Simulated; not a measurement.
# Pt8Yb4, PBE +U: a self-consistent calculation at fixed positions

Program: an electronic-structure code (development build), plane waves with its own PAW datasets. The cell matches entry 2310949 of the Crystallography Open Database, at 1.029 times its volume per atom.

## Input

Lengths are in Å, energies in eV and positions fractional. Keys for the starting density, mixing and convergence are left out.

```yaml
crystal:
  lattice:
    - [3.72530377, 3.72530377, 7.45060754]
    - [-3.72530377, 3.72530377, 0.0]
    - [3.72530377, 3.72530377, 0.0]
  atoms:
    - { symbol: Pt, position: [0.125, 0.5, 0.625] }
    - { symbol: Pt, position: [0.625, 0.0, 0.625] }
    - { symbol: Pt, position: [0.375, 0.75, 0.625] }
    - { symbol: Pt, position: [0.875, 0.25, 0.625] }
    - { symbol: Pt, position: [0.125, 0.5, 0.125] }
    - { symbol: Pt, position: [0.625, 0.0, 0.125] }
    - { symbol: Pt, position: [0.375, 0.25, 0.625] }
    - { symbol: Pt, position: [0.875, 0.75, 0.625] }
    - { symbol: Yb, position: [0.0, 0.0, 0.0] }
    - { symbol: Yb, position: [0.5, 0.5, 0.0] }
    - { symbol: Yb, position: [0.25, 0.0, 0.25] }
    - { symbol: Yb, position: [0.75, 0.5, 0.25] }
kpoints:
  mp_grid: { grid: [3, 4, 4], shift: [0.0, 0.5, 0.5] }
magnetization:
  spin_polarized: true
scf:
  occupations: { method: fermi_dirac }
hamiltonian:
  pseudopotentials: { kind: paw }
  xc: pbe
  hubbard:
    projectors: all-electron-ortho-atomic
    sites: [{ species: Yb, l: f, u_eff: 7.3 }]
basis:
  ecutwfc: 420
```

## Result

- Free energy: -155372.4654 eV per cell, -12947.7054 eV per atom (its zero depends on the PAW datasets)
- Energy extrapolated to zero smearing: -155372.3301 eV per cell
- Valence electrons: 240
- k-points at the start of the run: 12
- Spin: collinear, with every site's spin moment under 0.01 μB

Electrons near each atom are the smooth valence density's integral over a sphere (radii in Å: Pt 1.40, Yb 1.40). The spheres may overlap, only waves up to 11 Å⁻¹ are summed, and the values aren't ionic charges.

| Atom | Electrons |
|---|---|
| Pt 1 | 17.30 |
| Pt 2 | 17.30 |
| Pt 3 | 17.29 |
| Pt 4 | 17.29 |
| Pt 5 | 17.29 |
| Pt 6 | 17.29 |
| Pt 7 | 17.29 |
| Pt 8 | 17.29 |
| Yb 9 | 22.30 |
| Yb 10 | 22.30 |
| Yb 11 | 22.30 |
| Yb 12 | 22.30 |

Long-wave Fourier components of the smooth valence density, as its integral over the cell times exp(-iG·r), in electrons:

| h k l | d, Å | Re | Im |
|---|---|---|---|
| 0 0 1 | 4.302 | -0.26 | 0.26 |
| 1 1 0 | 4.302 | -0.26 | 0.26 |
| 1 -1 0 | 4.302 | -0.26 | 0.26 |
| 2 0 1 | 4.302 | -0.26 | -0.26 |
| 3 1 1 | 2.634 | 60.6 | 0.00 |
| 3 -1 1 | 2.634 | 60.6 | 0.00 |
| 0 2 0 | 2.634 | 60.6 | 0.00 |
| 1 1 -1 | 2.634 | 60.7 | 0.00 |
| 1 -1 -1 | 2.634 | 60.7 | 0.00 |
| 2 0 2 | 2.634 | 60.6 | 0.00 |
| 0 2 1 | 2.246 | 48.7 | -48.7 |
| 0 2 -1 | 2.246 | 48.7 | 48.7 |
| 1 1 2 | 2.246 | 48.7 | 48.7 |
| 1 -1 2 | 2.246 | 48.7 | 48.7 |

This state isn't known to be the ground state.
